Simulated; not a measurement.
# O10Nd2Ba2Co4, PBE: a self-consistent calculation at fixed positions

Program: an electronic-structure code (development build), plane waves with its own PAW datasets. The cell is a slab in vacuum. It was generated, and needn't be a real material.

## Input

Lengths are in Å, energies in eV and positions fractional. Keys for the starting density, mixing and convergence are left out.

```yaml
crystal:
  lattice:
    - [3.863672, 0.0, 0.0]
    - [0.004916, 7.483244, 0.0]
    - [0.0, 0.0, 20.746602]
  atoms:
    - { symbol: O, position: [0.992357, 0.503658, 0.047106] }
    - { symbol: O, position: [0.997394, 0.51156, 0.23862] }
    - { symbol: O, position: [0.994364, 0.194168, 0.141666] }
    - { symbol: O, position: [0.004793, 0.202783, 0.331074] }
    - { symbol: O, position: [0.002752, 0.806199, 0.140124] }
    - { symbol: O, position: [0.971442, 0.814621, 0.332021] }
    - { symbol: O, position: [0.501322, 0.202112, 0.047888] }
    - { symbol: O, position: [0.480939, 0.205181, 0.23712] }
    - { symbol: O, position: [0.495957, 0.802059, 0.045993] }
    - { symbol: O, position: [0.483506, 0.809851, 0.235532] }
    - { symbol: Nd, position: [0.492501, 0.002438, 0.138501] }
    - { symbol: Nd, position: [0.474173, 0.00105, 0.33054] }
    - { symbol: Ba, position: [0.4955, 0.494836, 0.143916] }
    - { symbol: Ba, position: [0.467547, 0.512761, 0.333372] }
    - { symbol: Co, position: [0.991349, 0.246623, 0.048233] }
    - { symbol: Co, position: [0.982959, 0.251953, 0.240284] }
    - { symbol: Co, position: [0.001406, 0.745086, 0.04744] }
    - { symbol: Co, position: [0.990371, 0.757294, 0.238603] }
kpoints:
  mp_grid: { grid: [5, 3, 1], shift: [0.5, 0.5, 0.0] }
magnetization:
  spin_polarized: false
scf:
  occupations: { method: fermi_dirac }
  lower_state_search: "off"
hamiltonian:
  pseudopotentials: { kind: paw }
  xc: pbe
basis:
  ecutwfc: 420
```

## Result

- Free energy: -52743.3143 eV per cell, -2930.1841 eV per atom (its zero depends on the PAW datasets)
- Energy extrapolated to zero smearing: -52742.5457 eV per cell
- Valence electrons: 176
- k-points at the start of the run: 8
- Spin: not polarised

Electrons near each atom are the smooth valence density's integral over a sphere (radii in Å: O 0.95, Nd 1.40, Ba 1.40, Co 1.39). The spheres may overlap, only waves up to 11 Å⁻¹ are summed, and the values aren't ionic charges.

| Atom | Electrons |
|---|---|
| O 1 | 5.60 |
| O 2 | 5.69 |
| O 3 | 5.64 |
| O 4 | 5.62 |
| O 5 | 5.63 |
| O 6 | 5.62 |
| O 7 | 5.58 |
| O 8 | 5.65 |
| O 9 | 5.56 |
| O 10 | 5.66 |
| Nd 11 | 11.54 |
| Nd 12 | 11.58 |
| Ba 13 | 7.39 |
| Ba 14 | 7.36 |
| Co 15 | 16.86 |
| Co 16 | 17.20 |
| Co 17 | 17.02 |
| Co 18 | 17.29 |

Long-wave Fourier components of the smooth valence density, as the integral over the cell of the density times exp(-iG·r), in electrons:

| h k l | d, Å | Re | Im |
|---|---|---|---|
| 0 0 1 | 20.747 | 58.3 | -125 |
| 0 0 2 | 10.373 | -32.5 | -39.9 |
| 0 1 0 | 7.483 | 12.0 | 0.19 |
| 0 1 1 | 7.039 | -0.93 | -10.8 |
| 0 1 -1 | 7.039 | -0.88 | 10.6 |
| 0 0 3 | 6.915 | 24.0 | -3.68 |
| 0 1 2 | 6.069 | -6.09 | 0.45 |
| 0 1 -2 | 6.069 | -5.27 | -0.11 |
| 0 0 4 | 5.187 | 23.1 | -44.5 |
| 0 1 3 | 5.079 | -0.15 | -2.96 |
| 0 1 -3 | 5.079 | 0.29 | 3.68 |
| 0 1 4 | 4.263 | -12.8 | -2.47 |
| 0 1 -4 | 4.263 | -11.7 | 3.48 |
| 0 0 5 | 4.149 | -2.13 | -40.2 |

This state isn't known to be the ground state. Spin polarisation was switched off, and a magnetic state may lie much lower.
